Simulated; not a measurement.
# Ir3Zr, r2SCAN: a self-consistent calculation at fixed positions

Program: an electronic-structure code (development build), plane waves with its own PAW datasets. The cell matches entry 1523584 of the Crystallography Open Database, at 1.031 times its volume per atom.

## Input

Lengths are in Å, energies in eV and positions fractional. Keys for the starting density, mixing and convergence are left out.

```yaml
crystal:
  lattice:
    - [3.980052, 0.0, 0.0]
    - [0.0, 3.980052, 0.0]
    - [0.0, 0.0, 3.980052]
  atoms:
    - { symbol: Ir, position: [0.0, 0.5, 0.5] }
    - { symbol: Ir, position: [0.5, 0.0, 0.5] }
    - { symbol: Ir, position: [0.5, 0.5, 0.0] }
    - { symbol: Zr, position: [0.0, 0.0, 0.0] }
kpoints:
  mp_grid: { grid: [5, 5, 5], shift: [0.5, 0.5, 0.5] }
magnetization:
  spin_polarized: false
scf:
  occupations: { method: fermi_dirac, width: 0.0992 }
  lower_state_search: "off"
hamiltonian:
  pseudopotentials: { kind: paw }
  xc: r2scan
basis:
  ecutwfc: 500
```

## Result

- Free energy: -40044.3862 eV per cell, -10011.0966 eV per atom (its zero depends on the PAW datasets)
- Energy extrapolated to zero smearing: -40044.3283 eV per cell
- Valence electrons: 63
- k-points at the start of the run: 10
- Spin: not polarised

Electrons near each atom are the smooth valence density's integral over a sphere (radii in Å: Ir 1.40, Zr 1.40). The spheres may overlap, only waves up to 11 Å⁻¹ are summed, and the values aren't ionic charges.

| Atom | Electrons |
|---|---|
| Ir 1 | 16.11 |
| Ir 2 | 16.11 |
| Ir 3 | 16.11 |
| Zr 4 | 10.28 |

Long-wave Fourier components of the smooth valence density, as its integral over the cell times exp(-iG·r), in electrons:

| h k l | d, Å | Re | Im |
|---|---|---|---|
| 0 0 1 | 3.980 | -4.62 | 0.00 |
| 0 1 0 | 3.980 | -4.62 | 0.00 |
| 1 0 0 | 3.980 | -4.62 | 0.00 |
| 0 1 1 | 2.814 | -3.88 | 0.00 |
| 0 1 -1 | 2.814 | -3.88 | 0.00 |
| 1 0 1 | 2.814 | -3.88 | 0.00 |
| 1 0 -1 | 2.814 | -3.88 | 0.00 |
| 1 1 0 | 2.814 | -3.88 | 0.00 |
| 1 -1 0 | 2.814 | -3.88 | 0.00 |
| 1 1 1 | 2.298 | 25.4 | 0.00 |
| 1 1 -1 | 2.298 | 25.4 | 0.00 |
| 1 -1 1 | 2.298 | 25.4 | 0.00 |
| 1 -1 -1 | 2.298 | 25.4 | 0.00 |
| 0 0 2 | 1.990 | 19.9 | 0.00 |

This state isn't known to be the ground state.
